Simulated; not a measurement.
# Co2F5, a composed functional +U: a self-consistent calculation at fixed positions

Program: an electronic-structure code (development build), plane waves with its own PAW datasets. The cell is a crystal's, with a point defect. It was generated, and needn't be a real material.

## Input

Lengths are in Å, energies in eV and positions fractional. Keys for the starting density, mixing and convergence are left out.

```yaml
crystal:
  lattice:
    - [5.138041, -0.01527, -0.010538]
    - [-2.350207, 4.317575, 0.003561]
    - [-2.350188, 1.526509, 4.051893]
  atoms:
    - { symbol: Co, position: [0.989181, 0.993089, 0.994827] }
    - { symbol: Co, position: [0.494288, 0.496032, 0.497704] }
    - { symbol: F, position: [0.739556, 0.641494, 0.246444] }
    - { symbol: F, position: [0.739323, 0.835269, 0.655276] }
    - { symbol: F, position: [0.743832, 0.244958, 0.853239] }
    - { symbol: F, position: [0.242101, 0.350555, 0.748349] }
    - { symbol: F, position: [0.246878, 0.150992, 0.352401] }
kpoints:
  mp_grid: { grid: [4, 5, 5], shift: [0.5, 0.0, 0.5] }
magnetization:
  spin_polarized: false
scf:
  occupations: { method: cold, width: 0.0314 }
  lower_state_search: "off"
hamiltonian:
  pseudopotentials: { kind: paw }
  xc: { exchange: r2scan, correlation: pbesol }
  hubbard:
    projectors: all-electron-ortho-atomic
    sites: [{ species: Co, l: d, u: 5.38, j: 0.84 }]
basis:
  ecutwfc: 500
```

## Result

- Free energy: -14322.5644 eV per cell, -2046.0806 eV per atom (its zero depends on the PAW datasets)
- Energy extrapolated to zero smearing: -14322.5646 eV per cell
- Valence electrons: 69
- k-points at the start of the run: 50
- Spin: not polarised

Electrons near each atom are the smooth valence density's integral over a sphere (radii in Å: Co 1.39, F 0.96). The spheres may overlap, only waves up to 11 Å⁻¹ are summed, and the values aren't ionic charges.

| Atom | Electrons |
|---|---|
| Co 1 | 17.44 |
| Co 2 | 17.63 |
| F 3 | 6.81 |
| F 4 | 6.83 |
| F 5 | 6.78 |
| F 6 | 6.80 |
| F 7 | 6.81 |

Eigenvalues of the Hubbard occupation matrices (for one spin):

- Co 1 3d: 0.19 0.37 1.00 1.00 1.00
- Co 2 3d: 0.20 0.35 1.00 1.00 1.00

Long-wave Fourier components of the smooth valence density, as its integral over the cell times exp(-iG·r), in electrons:

| h k l | d, Å | Re | Im |
|---|---|---|---|
| 1 0 0 | 4.277 | -0.67 | 6.79 |
| 0 0 1 | 4.048 | -3.44 | 5.42 |
| 1 -1 -1 | 4.047 | 3.62 | 5.03 |
| 0 1 0 | 4.036 | -0.60 | -5.92 |
| 1 0 -1 | 3.550 | 28.8 | 4.72 |
| 1 -1 0 | 3.549 | 39.8 | 0.74 |
| 0 1 1 | 3.548 | 28.6 | -1.79 |
| 2 -1 -1 | 2.565 | 20.9 | -2.10 |
| 1 0 1 | 2.564 | 20.5 | 5.19 |
| 1 1 0 | 2.558 | 11.2 | 0.92 |
| 1 -1 -2 | 2.463 | 8.01 | 3.68 |
| 0 1 -1 | 2.459 | 14.3 | -2.67 |
| 1 -2 -1 | 2.458 | 12.6 | -3.62 |
| 2 -1 0 | 2.199 | 0.25 | -3.74 |

This state isn't known to be the ground state.
